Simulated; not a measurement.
# Cu2Zn2P4Ca2, PBE: a self-consistent calculation at fixed positions

Program: an electronic-structure code (development build), plane waves with its own PAW datasets. The cell is a crystal's, with a point defect. It was generated, and needn't be a real material.

## Input

Lengths are in Å, energies in eV and positions fractional. Keys for the starting density, mixing and convergence are left out.

```yaml
crystal:
  lattice:
    - [3.920827, -0.039091, -0.003689]
    - [-1.994267, 3.617154, 0.037385]
    - [-0.013355, 0.148567, 14.488335]
  atoms:
    - { symbol: Cu, position: [0.322445, 0.667347, 0.131347] }
    - { symbol: Cu, position: [0.662211, 0.330227, 0.862246] }
    - { symbol: Zn, position: [0.316851, 0.654892, 0.565995] }
    - { symbol: Zn, position: [0.66949, 0.340001, 0.439332] }
    - { symbol: P, position: [0.322368, 0.663032, 0.865176] }
    - { symbol: P, position: [0.687699, 0.354384, 0.132694] }
    - { symbol: Ca, position: [0.009673, 0.017458, 0.26595] }
    - { symbol: Ca, position: [0.012295, 0.994387, 0.731572] }
    - { symbol: P, position: [0.354489, 0.669678, 0.389059] }
    - { symbol: P, position: [0.672962, 0.322624, 0.612954] }
kpoints:
  mp_grid: { grid: [5, 5, 2], shift: [0.5, 0.0, 0.0] }
magnetization:
  spin_polarized: false
scf:
  occupations: { method: fermi_dirac, width: 0.0127 }
  lower_state_search: "off"
hamiltonian:
  pseudopotentials: { kind: paw }
  xc: pbe
basis:
  ecutwfc: 420
```

## Result

- Free energy: -26549.2733 eV per cell, -2654.9273 eV per atom (its zero depends on the PAW datasets)
- Energy extrapolated to zero smearing: -26549.2702 eV per cell
- Valence electrons: 102
- k-points at the start of the run: 26
- Spin: not polarised

Electrons near each atom are the smooth valence density's integral over a sphere (radii in Å: Cu 1.40, Zn 1.40, P 1.39, Ca 1.40). The spheres may overlap, only waves up to 11 Å⁻¹ are summed, and the values aren't ionic charges.

| Atom | Electrons |
|---|---|
| Cu 1 | 18.63 |
| Cu 2 | 18.61 |
| Zn 3 | 11.39 |
| Zn 4 | 11.38 |
| P 5 | 4.49 |
| P 6 | 4.55 |
| Ca 7 | 8.50 |
| Ca 8 | 8.52 |
| P 9 | 4.64 |
| P 10 | 4.69 |

Long-wave Fourier components of the smooth valence density, as its integral over the cell times exp(-iG·r), in electrons:

| h k l | d, Å | Re | Im |
|---|---|---|---|
| 0 0 1 | 14.486 | 0.21 | 0.94 |
| 0 0 2 | 7.243 | -5.38 | -0.97 |
| 0 0 3 | 4.829 | -32.5 | -1.39 |
| 0 0 4 | 3.622 | -28.6 | -2.04 |
| 0 1 0 | 3.596 | -17.7 | -0.68 |
| 0 1 1 | 3.507 | 11.1 | 0.67 |
| 0 1 -1 | 3.474 | -15.5 | 0.77 |
| 1 -1 0 | 3.471 | -17.6 | -1.09 |
| 1 0 0 | 3.415 | -14.7 | -1.62 |
| 1 -1 -1 | 3.384 | -17.6 | 0.19 |
| 1 -1 1 | 3.367 | 10.6 | -0.08 |
| 1 0 1 | 3.330 | -16.0 | -1.60 |
| 1 0 -1 | 3.317 | 10.1 | 0.28 |
| 0 1 2 | 3.247 | 12.8 | 1.60 |

This state isn't known to be the ground state.
